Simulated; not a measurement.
# O6Ti2Ni2, r2SCAN: a self-consistent calculation at fixed positions

Program: an electronic-structure code (development build), plane waves with its own PAW datasets. The cell is a slab in vacuum. It was generated, and needn't be a real material.

## Input

Lengths are in Å, energies in eV and positions fractional. Keys for the starting density, mixing and convergence are left out.

```yaml
crystal:
  lattice:
    - [5.103263, 0.0, 0.0]
    - [-2.720439, 4.308548, 0.0]
    - [0.0, 0.0, 13.561403]
  atoms:
    - { symbol: O, position: [0.283317, 0.119403, 0.297642] }
    - { symbol: O, position: [0.953711, 0.383891, 0.2973] }
    - { symbol: O, position: [0.681945, 0.808419, 0.296758] }
    - { symbol: O, position: [0.323058, 0.431199, 0.181101] }
    - { symbol: O, position: [0.632828, 0.119104, 0.181604] }
    - { symbol: O, position: [0.929465, 0.727425, 0.176452] }
    - { symbol: Ti, position: [0.959845, 0.092937, 0.216288] }
    - { symbol: Ti, position: [0.63793, 0.430441, 0.265421] }
    - { symbol: Ni, position: [0.28101, 0.748891, 0.08732] }
    - { symbol: Ni, position: [0.604049, 0.400463, 0.04945] }
kpoints:
  mp_grid: { grid: [4, 4, 1], shift: [0.5, 0.0, 0.0] }
magnetization:
  spin_polarized: false
scf:
  occupations: { method: gaussian, width: 0.0644 }
  lower_state_search: "off"
hamiltonian:
  pseudopotentials: { kind: paw }
  xc: r2scan
basis:
  ecutwfc: 500
```

## Result

- Free energy: -20104.5592 eV per cell, -2010.4559 eV per atom (its zero depends on the PAW datasets)
- Energy extrapolated to zero smearing: -20104.5467 eV per cell
- Valence electrons: 96
- k-points at the start of the run: 8
- Spin: not polarised

Electrons near each atom are the smooth valence density's integral over a sphere (radii in Å: O 0.95, Ti 1.40, Ni 1.38). The spheres may overlap, only waves up to 11 Å⁻¹ are summed, and the values aren't ionic charges.

| Atom | Electrons |
|---|---|
| O 1 | 5.76 |
| O 2 | 5.71 |
| O 3 | 5.73 |
| O 4 | 5.73 |
| O 5 | 5.72 |
| O 6 | 5.74 |
| Ti 7 | 13.41 |
| Ti 8 | 13.17 |
| Ni 9 | 17.05 |
| Ni 10 | 16.92 |

Long-wave Fourier components of the smooth valence density, as the integral over the cell of the density times exp(-iG·r), in electrons:

| h k l | d, Å | Re | Im |
|---|---|---|---|
| 0 0 1 | 13.561 | 35.4 | -70.7 |
| 0 0 2 | 6.781 | -23.7 | -30.6 |
| 0 0 3 | 4.521 | 2.27 | 1.91 |
| 1 -1 0 | 4.466 | -0.25 | -13.5 |
| 1 0 0 | 4.315 | -11.6 | 5.78 |
| 0 1 0 | 4.309 | -13.0 | -5.06 |
| 1 -1 1 | 4.242 | -12.5 | -13.9 |
| 1 -1 -1 | 4.242 | -3.18 | -6.76 |
| 1 0 1 | 4.112 | -6.40 | -1.72 |
| 1 0 -1 | 4.112 | -18.6 | -5.71 |
| 0 1 1 | 4.106 | -16.6 | 8.68 |
| 0 1 -1 | 4.106 | -5.01 | 0.03 |
| 1 -1 2 | 3.730 | -15.4 | 0.42 |
| 1 -1 -2 | 3.730 | -8.30 | -17.5 |

This state isn't known to be the ground state. Spin polarisation was switched off, and a magnetic state may lie much lower.
